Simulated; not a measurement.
# F6PdZn, PBE: a self-consistent calculation at fixed positions

Program: an electronic-structure code (development build), plane waves with its own PAW datasets. The cell is disordered. It was generated, and needn't be a real material.

## Input

Lengths are in Å, energies in eV and positions fractional. Keys for the starting density, mixing and convergence are left out.

```yaml
crystal:
  lattice:
    - [5.263132, 0.681097, -0.072086]
    - [0.405919, 5.39691, 0.886817]
    - [-0.432896, -0.300171, 3.833996]
  atoms:
    - { symbol: F, position: [0.041672, 0.079689, 0.403245] }
    - { symbol: F, position: [0.199247, 0.569005, 0.714899] }
    - { symbol: F, position: [0.994815, 0.744009, 0.262821] }
    - { symbol: F, position: [0.201335, 0.204569, 0.000366] }
    - { symbol: F, position: [0.829794, 0.357127, 0.053529] }
    - { symbol: F, position: [0.837003, 0.713314, 0.770403] }
    - { symbol: Pd, position: [0.48766, 0.745396, 0.19815] }
    - { symbol: Zn, position: [0.534102, 0.210894, 0.592755] }
kpoints:
  mp_grid: { grid: [4, 4, 5], shift: [0.0, 0.0, 0.0] }
magnetization:
  spin_polarized: false
scf:
  occupations: { method: fermi_dirac }
  lower_state_search: "off"
hamiltonian:
  pseudopotentials: { kind: paw }
  xc: pbe
basis:
  ecutwfc: 420
```

## Result

- Free energy: -15124.9967 eV per cell, -1890.6246 eV per atom (its zero depends on the PAW datasets)
- Energy extrapolated to zero smearing: -15124.7817 eV per cell
- Valence electrons: 72
- k-points at the start of the run: 42
- Spin: not polarised

Electrons near each atom are the smooth valence density's integral over a sphere (radii in Å: F 0.96, Pd 1.40, Zn 1.40). The spheres may overlap, only waves up to 11 Å⁻¹ are summed, and the values aren't ionic charges.

| Atom | Electrons |
|---|---|
| F 1 | 6.44 |
| F 2 | 6.47 |
| F 3 | 6.43 |
| F 4 | 6.48 |
| F 5 | 6.47 |
| F 6 | 6.45 |
| Pd 7 | 16.60 |
| Zn 8 | 10.45 |

Long-wave Fourier components of the smooth valence density, as its integral over the cell times exp(-iG·r), in electrons:

| h k l | d, Å | Re | Im |
|---|---|---|---|
| 0 1 0 | 5.346 | -2.10 | 6.42 |
| 1 0 0 | 5.142 | -1.94 | -1.61 |
| 1 1 0 | 4.170 | -2.67 | -3.69 |
| 0 0 1 | 3.814 | 2.32 | -7.18 |
| 1 -1 0 | 3.369 | 1.33 | -0.30 |
| 1 0 -1 | 3.315 | 2.91 | -1.68 |
| 0 1 1 | 3.272 | 4.46 | -2.86 |
| 0 1 -1 | 2.961 | -16.7 | 8.96 |
| 1 1 -1 | 2.875 | 14.5 | -8.13 |
| 1 0 1 | 2.861 | 1.99 | 1.95 |
| 1 -1 -1 | 2.763 | -9.10 | 9.05 |
| 1 1 1 | 2.757 | -25.0 | -23.6 |
| 0 2 0 | 2.673 | -26.1 | -12.7 |
| 1 2 0 | 2.607 | 2.66 | -6.33 |

This state isn't known to be the ground state.
